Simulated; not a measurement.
# Se4In2Tl2, a composed functional: a self-consistent calculation at fixed positions

Program: an electronic-structure code (development build), plane waves with its own PAW datasets. The cell is strained, with displaced atoms. It was generated, and needn't be a real material.

## Input

Lengths are in Å, energies in eV and positions fractional. Keys for the starting density, mixing and convergence are left out.

```yaml
crystal:
  lattice:
    - [-4.060712, 3.917174, 3.325271]
    - [4.136913, -4.021706, 3.537618]
    - [3.96481, 3.925805, -3.448088]
  atoms:
    - { symbol: Se, position: [0.690988, 0.184808, 0.858348] }
    - { symbol: Se, position: [0.196911, 0.340141, 0.495598] }
    - { symbol: Se, position: [0.346817, 0.831264, 0.155793] }
    - { symbol: Se, position: [0.809789, 0.643057, 0.475401] }
    - { symbol: In, position: [0.268736, 0.263138, 0.011048] }
    - { symbol: In, position: [0.748986, 0.730506, 0.008291] }
    - { symbol: Tl, position: [0.74627, 0.248839, 0.503003] }
    - { symbol: Tl, position: [0.265718, 0.775776, 0.499904] }
kpoints:
  mp_grid: { grid: [4, 4, 3], shift: [0.0, 0.0, 0.0] }
magnetization:
  spin_polarized: false
scf:
  occupations: { method: fermi_dirac }
  lower_state_search: "off"
hamiltonian:
  pseudopotentials: { kind: paw }
  xc: { exchange: r2scan, correlation: pbe }
basis:
  ecutwfc: 500
```

## Result

- Free energy: -56048.7123 eV per cell, -7006.0890 eV per atom (its zero depends on the PAW datasets)
- Energy extrapolated to zero smearing: -56048.7066 eV per cell
- Valence electrons: 116
- k-points at the start of the run: 26
- Spin: not polarised

Electrons near each atom are the smooth valence density's integral over a sphere (radii in Å: Se 1.40, In 1.40, Tl 1.40). The spheres may overlap, only waves up to 11 Å⁻¹ are summed, and the values aren't ionic charges.

| Atom | Electrons |
|---|---|
| Se 1 | 15.07 |
| Se 2 | 14.98 |
| Se 3 | 15.13 |
| Se 4 | 15.07 |
| In 5 | 11.23 |
| In 6 | 11.22 |
| Tl 7 | 11.40 |
| Tl 8 | 11.36 |

Long-wave Fourier components of the smooth valence density, as the integral over the cell of the density times exp(-iG·r), in electrons:

| h k l | d, Å | Re | Im |
|---|---|---|---|
| 1 -1 0 | 5.700 | -11.9 | -1.67 |
| 0 0 1 | 5.567 | -10.8 | -4.40 |
| 0 1 0 | 5.291 | -4.24 | -1.69 |
| 0 1 -1 | 5.242 | -1.89 | -0.50 |
| 1 0 -1 | 5.179 | 1.02 | 0.36 |
| 1 0 0 | 5.086 | -5.79 | 1.44 |
| 1 -1 -1 | 4.049 | 7.72 | 3.02 |
| 1 -1 1 | 3.919 | 5.72 | -0.61 |
| 1 1 -1 | 3.430 | 15.0 | -3.11 |
| 1 -2 0 | 3.256 | -36.2 | 3.12 |
| 1 -2 1 | 3.210 | 33.3 | -0.96 |
| 0 1 1 | 3.169 | 33.4 | 0.10 |
| 2 -1 -1 | 3.167 | -31.8 | 5.44 |
| 1 0 -2 | 3.156 | 30.5 | -2.80 |

This state isn't known to be the ground state.
